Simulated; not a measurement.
# MnAgF3, a composed functional +U: a self-consistent calculation at fixed positions

Program: an electronic-structure code (development build), plane waves with its own PAW datasets. The cell is a known structure type with other elements put in, then strained and with its atoms displaced. It was generated, and needn't be a real material.

## Input

Lengths are in Å, energies in eV and positions fractional. Keys for the starting density, mixing and convergence are left out.

```yaml
crystal:
  lattice:
    - [3.895804, 0.008591, 0.042259]
    - [0.008591, 3.862712, -0.005074]
    - [0.042259, -0.005074, 3.907857]
  atoms:
    - { symbol: Mn, position: [0.503168, 0.505526, 0.487196] }
    - { symbol: Ag, position: [0.00378, 0.001742, 0.010512] }
    - { symbol: F, position: [0.493388, 0.478617, 0.997819] }
    - { symbol: F, position: [0.996127, 0.48509, 0.498938] }
    - { symbol: F, position: [0.49326, 0.009421, 0.512201] }
kpoints:
  mp_grid: { grid: [5, 5, 5], shift: [0.5, 0.5, 0.0] }
magnetization:
  spin_polarized: true
scf:
  occupations: { method: fermi_dirac, width: 0.0394 }
hamiltonian:
  pseudopotentials: { kind: paw }
  xc:
    exchange: { pbe: { weight: 1.0, kappa: 1.258, mu: 0.1817 } }
    correlation: pbe
  hubbard:
    projectors: all-electron-ortho-atomic
    sites: [{ species: Mn, l: d, u_eff: 3.89 }]
basis:
  ecutwfc: 420
```

## Result

- Free energy: -13869.2316 eV per cell, -2773.8463 eV per atom (its zero depends on the PAW datasets)
- Energy extrapolated to zero smearing: -13869.2289 eV per cell
- Valence electrons: 55
- k-points at the start of the run: 63
- Spin: collinear
- Total spin moment of the cell: about 4.9 μB

Electrons near each atom are the smooth valence density's integral over a sphere (radii in Å: Mn 1.40, Ag 1.40, F 0.96). The spheres may overlap, only waves up to 11 Å⁻¹ are summed, and the values aren't ionic charges. The spin moments are the program's own, from other spheres that don't overlap.

| Atom | Electrons | Spin moment, μB |
|---|---|---|
| Mn 1 | 15.16 | 3.92 |
| Ag 2 | 17.77 | 0.01 |
| F 3 | 6.77 | 0.06 |
| F 4 | 6.78 | 0.06 |
| F 5 | 6.78 | 0.06 |

Eigenvalues of the Hubbard occupation matrices (spin up; spin down):

- Mn 1 3d: 0.94 0.96 1.00 1.00 1.00; 0.04 0.04 0.04 0.10 0.10

Long-wave Fourier components of the smooth valence density, as its integral over the cell times exp(-iG·r), in electrons:

| h k l | d, Å | Re | Im |
|---|---|---|---|
| 0 0 1 | 3.907 | -3.05 | -1.41 |
| 1 0 0 | 3.895 | -3.06 | -0.48 |
| 0 1 0 | 3.863 | -3.00 | -1.50 |
| 1 0 1 | 2.789 | 16.6 | -1.12 |
| 0 1 -1 | 2.751 | 16.4 | -0.74 |
| 1 1 0 | 2.749 | 16.4 | -0.56 |
| 0 1 1 | 2.743 | 16.5 | -0.01 |
| 1 -1 0 | 2.737 | 16.4 | -0.66 |
| 1 0 -1 | 2.729 | 16.3 | -0.10 |
| 1 1 1 | 2.263 | 14.7 | -0.23 |
| 1 -1 1 | 2.260 | 14.9 | -2.12 |
| 1 1 -1 | 2.234 | 14.7 | 2.93 |
| 1 -1 -1 | 2.224 | 14.5 | 1.05 |
| 0 0 2 | 1.954 | 27.2 | -0.32 |

This state isn't known to be the ground state.
